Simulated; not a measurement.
# I6Y2, r2SCAN with spin-orbit coupling: a self-consistent calculation at fixed positions

Program: an electronic-structure code (development build), plane waves with its own PAW datasets. The cell is strained, with displaced atoms. It was generated, and needn't be a real material. It carries a charge of +1 e.

## Input

Lengths are in Å, energies in eV and positions fractional. Keys for the starting density, mixing and convergence are left out.

```yaml
crystal:
  lattice:
    - [7.837437, -0.08305, 0.073823]
    - [-3.990642, 6.215923, -0.129109]
    - [-3.874061, 2.000683, 6.776888]
  atoms:
    - { symbol: I, position: [0.089295, 0.588745, 0.270453] }
    - { symbol: I, position: [0.409579, 0.224432, 0.222547] }
    - { symbol: I, position: [0.744562, 0.900334, 0.29919] }
    - { symbol: I, position: [0.900924, 0.384867, 0.768165] }
    - { symbol: I, position: [0.57527, 0.772223, 0.73258] }
    - { symbol: I, position: [0.247672, 0.084011, 0.800553] }
    - { symbol: "Y", position: [0.152395, 0.81006, 0.483216] }
    - { symbol: "Y", position: [0.874602, 0.136157, 0.566255] }
kpoints:
  mp_grid: { grid: [3, 3, 3], shift: [0.0, 0.0, 0.5] }
magnetization:
  noncollinear: true
  spin_orbit: true
scf:
  occupations: { method: cold, width: 0.0984 }
hamiltonian:
  pseudopotentials: { kind: paw_fr }
  xc: r2scan
total_charge: 1
basis:
  ecutwfc: 500
```

## Result

- Free energy: -52822.0749 eV per cell, -6602.7594 eV per atom (its zero depends on the PAW datasets)
- Energy extrapolated to zero smearing: -52822.0776 eV per cell
- Valence electrons: 123
- k-points at the start of the run: 14
- Spin: spinor wavefunctions, with every site's spin moment under 0.01 μB

Electrons near each atom are the smooth valence density's integral over a sphere (radii in Å: I 1.40, Y 1.40). The spheres may overlap, only waves up to 11 Å⁻¹ are summed, and the values aren't ionic charges.

| Atom | Electrons |
|---|---|
| I 1 | 15.19 |
| I 2 | 15.00 |
| I 3 | 15.11 |
| I 4 | 15.10 |
| I 5 | 15.17 |
| I 6 | 15.09 |
| Y 7 | 8.79 |
| Y 8 | 8.92 |

Long-wave Fourier components of the smooth valence density, as the integral over the cell of the density times exp(-iG·r), in electrons:

| h k l | d, Å | Re | Im |
|---|---|---|---|
| 0 0 1 | 6.841 | -16.4 | 2.85 |
| 1 -1 -1 | 6.294 | 15.2 | -10.9 |
| 1 0 0 | 6.241 | 9.78 | -1.31 |
| 0 1 0 | 5.958 | 14.2 | 0.81 |
| 1 -1 0 | 5.683 | -8.00 | 3.01 |
| 1 0 -1 | 5.520 | -4.88 | -8.87 |
| 0 1 1 | 5.222 | 0.07 | -8.89 |
| 1 0 1 | 4.040 | -13.8 | -5.66 |
| 1 -1 -2 | 4.008 | -4.32 | -1.58 |
| 0 1 -1 | 4.003 | -11.9 | -14.1 |
| 2 -1 -1 | 3.917 | -27.8 | -6.85 |
| 1 -2 -1 | 3.676 | -16.8 | -5.08 |
| 1 1 0 | 3.610 | -22.7 | -1.59 |
| 1 -1 1 | 3.548 | -2.78 | -10.4 |

A later search on this cell and these settings reached a state 1.6 meV per atom lower, so the state above isn't the ground state.
